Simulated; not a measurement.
# K2LiAlF6, a composed functional: a self-consistent calculation at fixed positions

Program: an electronic-structure code (development build), plane waves with its own PAW datasets. The cell matches entry 6000427 of the Crystallography Open Database, at 0.978 times its volume per atom.

## Input

Lengths are in Å, energies in eV and positions fractional. Keys for the starting density, mixing and convergence are left out.

```yaml
crystal:
  lattice:
    - [0.0, 3.892335, 3.892335]
    - [3.892335, 0.0, 3.892335]
    - [3.892335, 3.892335, 0.0]
  atoms:
    - { symbol: K, position: [0.25, 0.25, 0.25] }
    - { symbol: K, position: [0.75, 0.75, 0.75] }
    - { symbol: Li, position: [0.5, 0.5, 0.5] }
    - { symbol: Al, position: [0.0, 0.0, 0.0] }
    - { symbol: F, position: [0.7689, 0.2311, 0.2311] }
    - { symbol: F, position: [0.2311, 0.7689, 0.2311] }
    - { symbol: F, position: [0.2311, 0.7689, 0.7689] }
    - { symbol: F, position: [0.7689, 0.2311, 0.7689] }
    - { symbol: F, position: [0.2311, 0.2311, 0.7689] }
    - { symbol: F, position: [0.7689, 0.7689, 0.2311] }
kpoints:
  mp_grid: { grid: [2, 2, 2], shift: [0, 0, 0] }
magnetization:
  spin_polarized: false
scf:
  occupations: { method: gaussian, width: 0.049 }
hamiltonian:
  pseudopotentials: { kind: paw }
  xc:
    exchange: pbe
    correlation: pbe
    exx: { coeff: 0.186, omega: 0.241 }
basis:
  ecutwfc: 420
```

## Result

The hybrid ran on the mesh above. Its free energy and density were then corrected to a 4×4×4 mesh, by adding the change that a PBE run showed between the two meshes.

- Free energy: -8684.2730 eV per cell, -868.4273 eV per atom (its zero depends on the PAW datasets)
- Valence electrons: 66
- k-points at the start of the run: 3
- Spin: not polarised

Electrons near each atom are the smooth valence density's integral over a sphere (radii in Å: K 1.40, Li 1.40, Al 1.40, F 0.96). The spheres may overlap, only waves up to 11 Å⁻¹ are summed, and the values aren't ionic charges.

| Atom | Electrons |
|---|---|
| K 1 | 7.88 |
| K 2 | 7.88 |
| Li 3 | 3.07 |
| Al 4 | 4.92 |
| F 5 | 6.81 |
| F 6 | 6.81 |
| F 7 | 6.81 |
| F 8 | 6.81 |
| F 9 | 6.81 |
| F 10 | 6.81 |

Long-wave Fourier components of the smooth valence density, as its integral over the cell times exp(-iG·r), in electrons:

| h k l | d, Å | Re | Im |
|---|---|---|---|
| 0 0 1 | 4.495 | 3.55 | 0.00 |
| 0 1 0 | 4.495 | 3.55 | 0.00 |
| 1 0 0 | 4.495 | 3.55 | 0.00 |
| 1 1 1 | 4.495 | 3.55 | 0.00 |
| 0 1 1 | 3.892 | 3.32 | 0.00 |
| 1 0 1 | 3.892 | 3.32 | 0.00 |
| 1 1 0 | 3.892 | 3.32 | 0.00 |
| 1 2 1 | 2.752 | 1.35 | 0.00 |
| 2 1 1 | 2.752 | 1.35 | 0.00 |
| 0 1 -1 | 2.752 | 1.35 | 0.00 |
| 1 0 -1 | 2.752 | 1.35 | 0.00 |
| 1 1 2 | 2.752 | 1.35 | 0.00 |
| 1 -1 0 | 2.752 | 1.35 | 0.00 |
| 0 1 2 | 2.347 | -2.62 | 0.00 |

This state isn't known to be the ground state.
